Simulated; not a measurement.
# AgILi2, PBE: a self-consistent calculation at fixed positions

Program: an electronic-structure code (development build), plane waves with its own PAW datasets. The cell is a known structure type with other elements put in, then strained and with its atoms displaced. It was generated, and needn't be a real material.

## Input

Lengths are in Å, energies in eV and positions fractional. Keys for the starting density, mixing and convergence are left out.

```yaml
crystal:
  lattice:
    - [-0.075961, 3.561744, 3.531188]
    - [3.508912, -0.040665, 3.495892]
    - [3.52102, 3.538557, -0.052773]
  atoms:
    - { symbol: Ag, position: [0.699101, 0.780478, 0.768891] }
    - { symbol: I, position: [0.03298, 0.995773, 0.992083] }
    - { symbol: Li, position: [0.476009, 0.50443, 0.524729] }
    - { symbol: Li, position: [0.268642, 0.259492, 0.247055] }
kpoints:
  mp_grid: { grid: [4, 5, 5], shift: [0.0, 0.5, 0.0] }
magnetization:
  spin_polarized: false
scf:
  occupations: { method: fermi_dirac }
  lower_state_search: "off"
hamiltonian:
  pseudopotentials: { kind: paw }
  xc: pbe
basis:
  ecutwfc: 420
```

## Result

- Free energy: -15513.1259 eV per cell, -3878.2815 eV per atom (its zero depends on the PAW datasets)
- Energy extrapolated to zero smearing: -15513.1127 eV per cell
- Valence electrons: 42
- k-points at the start of the run: 51
- Spin: not polarised

Electrons near each atom are the smooth valence density's integral over a sphere (radii in Å: Ag 1.40, I 1.40, Li 1.40). The spheres may overlap, only waves up to 11 Å⁻¹ are summed, and the values aren't ionic charges.

| Atom | Electrons |
|---|---|
| Ag 1 | 18.01 |
| I 2 | 15.05 |
| Li 3 | 2.45 |
| Li 4 | 2.45 |

Long-wave Fourier components of the smooth valence density, as its integral over the cell times exp(-iG·r), in electrons:

| h k l | d, Å | Re | Im |
|---|---|---|---|
| 1 0 0 | 4.156 | 5.21 | 9.43 |
| 0 0 1 | 4.120 | 12.3 | 13.9 |
| 0 1 0 | 4.101 | 13.1 | 13.1 |
| 1 1 1 | 4.039 | 10.7 | -14.5 |
| 1 0 1 | 3.570 | -2.44 | -4.45 |
| 0 1 1 | 3.552 | -1.99 | 4.89 |
| 1 1 0 | 3.539 | -2.65 | -3.27 |
| 1 -1 0 | 2.541 | 21.2 | 3.58 |
| 1 0 -1 | 2.539 | 21.5 | 2.75 |
| 0 1 -1 | 2.520 | 22.7 | -0.91 |
| 2 1 1 | 2.507 | 21.5 | 0.44 |
| 1 1 2 | 2.495 | 22.4 | -2.40 |
| 1 2 1 | 2.476 | 22.1 | -3.27 |
| 1 -1 -1 | 2.167 | 11.0 | -8.45 |

This state isn't known to be the ground state.
